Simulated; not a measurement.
# SbP, PBE: a self-consistent calculation at fixed positions

Program: an electronic-structure code (development build), plane waves with its own PAW datasets. The cell is a known structure type with other elements put in, then strained and with its atoms displaced. It was generated, and needn't be a real material.

## Input

Lengths are in Å, energies in eV and positions fractional. Keys for the starting density, mixing and convergence are left out.

```yaml
crystal:
  lattice:
    - [0.01751, 2.9461, 2.942065]
    - [2.8136, 0.038257, 2.921318]
    - [2.754348, 2.8661, 0.09751]
  atoms:
    - { symbol: Sb, position: [0.076765, 0.901385, 0.037382] }
    - { symbol: P, position: [0.448763, 0.595472, 0.487855] }
kpoints:
  mp_grid: { grid: [5, 6, 6], shift: [0.5, 0.0, 0.5] }
magnetization:
  spin_polarized: false
scf:
  occupations: { method: cold, width: 0.0146 }
  lower_state_search: "off"
hamiltonian:
  pseudopotentials: { kind: paw }
  xc: pbe
basis:
  ecutwfc: 420
```

## Result

- Free energy: -7239.4746 eV per cell, -3619.7373 eV per atom (its zero depends on the PAW datasets)
- Energy extrapolated to zero smearing: -7239.4746 eV per cell
- Valence electrons: 20
- k-points at the start of the run: 90
- Spin: not polarised

Electrons near each atom are the smooth valence density's integral over a sphere (radii in Å: Sb 1.40, P 1.39). The spheres may overlap, only waves up to 11 Å⁻¹ are summed, and the values aren't ionic charges.

| Atom | Electrons |
|---|---|
| Sb 1 | 13.16 |
| P 2 | 4.58 |

Long-wave Fourier components of the smooth valence density, as its integral over the cell times exp(-iG·r), in electrons:

| h k l | d, Å | Re | Im |
|---|---|---|---|
| 1 1 1 | 3.344 | 7.40 | -0.50 |
| 1 0 0 | 3.316 | 6.43 | -5.07 |
| 0 1 0 | 3.289 | 6.00 | 6.61 |
| 0 0 1 | 3.197 | 7.02 | -2.31 |
| 1 0 1 | 2.885 | 8.01 | -4.95 |
| 1 1 0 | 2.880 | 10.0 | 0.71 |
| 0 1 1 | 2.774 | 8.97 | 2.31 |
| 2 1 1 | 2.082 | 5.59 | -3.31 |
| 1 2 1 | 2.026 | 5.39 | 2.72 |
| 1 -1 0 | 2.015 | 2.81 | -5.01 |
| 0 1 -1 | 1.998 | 4.06 | 4.23 |
| 1 1 2 | 1.984 | 5.75 | -1.93 |
| 1 0 -1 | 1.971 | 5.85 | -1.33 |
| 2 2 1 | 1.762 | 4.98 | 0.18 |

This state isn't known to be the ground state.
